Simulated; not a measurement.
# Mo2Se, r2SCAN: a self-consistent calculation at fixed positions

Program: an electronic-structure code (development build), plane waves with its own PAW datasets. The cell is a known structure type with other elements put in, at an estimated volume. It was generated, and needn't be a real material.

## Input

Lengths are in Å, energies in eV and positions fractional. Keys for the starting density, mixing and convergence are left out.

```yaml
crystal:
  lattice:
    - [0.0, 3.409796, 3.409796]
    - [3.409796, 0.0, 3.409796]
    - [3.409796, 3.409796, 0.0]
  atoms:
    - { symbol: Mo, position: [0.25, 0.25, 0.25] }
    - { symbol: Mo, position: [0.75, 0.75, 0.75] }
    - { symbol: Se, position: [0.0, 0.0, 0.0] }
kpoints:
  mp_grid: { grid: [5, 5, 5], shift: [0.0, 0.0, 0.0] }
magnetization:
  spin_polarized: false
scf:
  occupations: { method: fermi_dirac }
  lower_state_search: "off"
hamiltonian:
  pseudopotentials: { kind: paw }
  xc: r2scan
basis:
  ecutwfc: 500
```

## Result

- Free energy: -15407.3499 eV per cell, -5135.7833 eV per atom (its zero depends on the PAW datasets)
- Energy extrapolated to zero smearing: -15407.2185 eV per cell
- Valence electrons: 44
- k-points at the start of the run: 10
- Spin: not polarised

Electrons near each atom are the smooth valence density's integral over a sphere (radii in Å: Mo 1.40, Se 1.40). The spheres may overlap, only waves up to 11 Å⁻¹ are summed, and the values aren't ionic charges.

| Atom | Electrons |
|---|---|
| Mo 1 | 12.09 |
| Mo 2 | 12.09 |
| Se 3 | 14.94 |

Long-wave Fourier components of the smooth valence density, as its integral over the cell times exp(-iG·r), in electrons:

| h k l | d, Å | Re | Im |
|---|---|---|---|
| 0 0 1 | 3.937 | 12.5 | 0.00 |
| 0 1 0 | 3.937 | 12.5 | 0.00 |
| 1 0 0 | 3.937 | 12.5 | 0.00 |
| 1 1 1 | 3.937 | 12.5 | 0.00 |
| 0 1 1 | 3.410 | -5.53 | 0.00 |
| 1 0 1 | 3.410 | -5.53 | 0.00 |
| 1 1 0 | 3.410 | -5.53 | 0.00 |
| 0 1 -1 | 2.411 | 21.0 | 0.00 |
| 1 0 -1 | 2.411 | 21.0 | 0.00 |
| 1 1 2 | 2.411 | 21.0 | 0.00 |
| 1 2 1 | 2.411 | 21.0 | 0.00 |
| 1 -1 0 | 2.411 | 21.0 | 0.00 |
| 2 1 1 | 2.411 | 21.0 | 0.00 |
| 0 1 2 | 2.056 | 7.88 | 0.00 |

This state isn't known to be the ground state.
